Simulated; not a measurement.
# Ge2Ho, PBE: a self-consistent calculation at fixed positions

Program: an electronic-structure code (development build), plane waves with its own PAW datasets. The cell is a known structure type with other elements put in, then strained and with its atoms displaced. It was generated, and needn't be a real material.

## Input

Lengths are in Å, energies in eV and positions fractional. Keys for the starting density, mixing and convergence are left out.

```yaml
crystal:
  lattice:
    - [2.015201, 3.490694, -5.0e-05]
    - [-2.01466, 3.490381, -0.000245]
    - [0.00021, -0.000184, 4.337275]
  atoms:
    - { symbol: Ge, position: [0.343628, 0.332043, 0.485249] }
    - { symbol: Ge, position: [0.656552, 0.702653, 0.518606] }
    - { symbol: Ho, position: [0.999652, 0.979049, 0.020727], spin: 4.0 }
kpoints:
  mp_grid: { grid: [5, 5, 4], shift: [0.0, 0.0, 0.5] }
magnetization:
  spin_polarized: true
scf:
  occupations: { method: fermi_dirac }
hamiltonian:
  pseudopotentials: { kind: paw }
  xc: pbe
basis:
  ecutwfc: 420
```

## Result

- Free energy: -19910.1358 eV per cell, -6636.7119 eV per atom (its zero depends on the PAW datasets)
- Energy extrapolated to zero smearing: -19910.0788 eV per cell
- Valence electrons: 49
- k-points at the start of the run: 50
- Spin: collinear
- Total spin moment of the cell: about 3.4 μB

Electrons near each atom are the smooth valence density's integral over a sphere (radii in Å: Ge 1.40, Ho 1.40). The spheres may overlap, only waves up to 11 Å⁻¹ are summed, and the values aren't ionic charges. The spin moments are the program's own, from other spheres that don't overlap.

| Atom | Electrons | Spin moment, μB |
|---|---|---|
| Ge 1 | 13.38 | -0.01 |
| Ge 2 | 13.38 | -0.01 |
| Ho 3 | 18.91 | 3.45 |

Long-wave Fourier components of the smooth valence density, as its integral over the cell times exp(-iG·r), in electrons:

| h k l | d, Å | Re | Im |
|---|---|---|---|
| 0 0 1 | 4.337 | -6.41 | -1.88 |
| 1 1 0 | 3.490 | 3.32 | 3.26 |
| 1 0 0 | 3.490 | 3.19 | 0.04 |
| 0 1 0 | 3.490 | 6.46 | 2.88 |
| 1 1 -1 | 2.719 | 20.4 | 2.49 |
| 1 0 1 | 2.719 | 20.9 | -1.72 |
| 1 1 1 | 2.719 | 24.0 | -1.36 |
| 0 1 -1 | 2.719 | 21.0 | 2.40 |
| 1 0 -1 | 2.719 | 24.1 | 1.80 |
| 0 1 1 | 2.719 | 17.9 | -0.64 |
| 0 0 2 | 2.169 | 25.0 | -3.00 |
| 2 1 0 | 2.015 | 24.0 | -0.33 |
| 1 2 0 | 2.015 | 23.3 | -0.64 |
| 1 -1 0 | 2.015 | 23.7 | 0.34 |

This state isn't known to be the ground state. An open f shell has many self-consistent states, and a run often ends in a higher one.
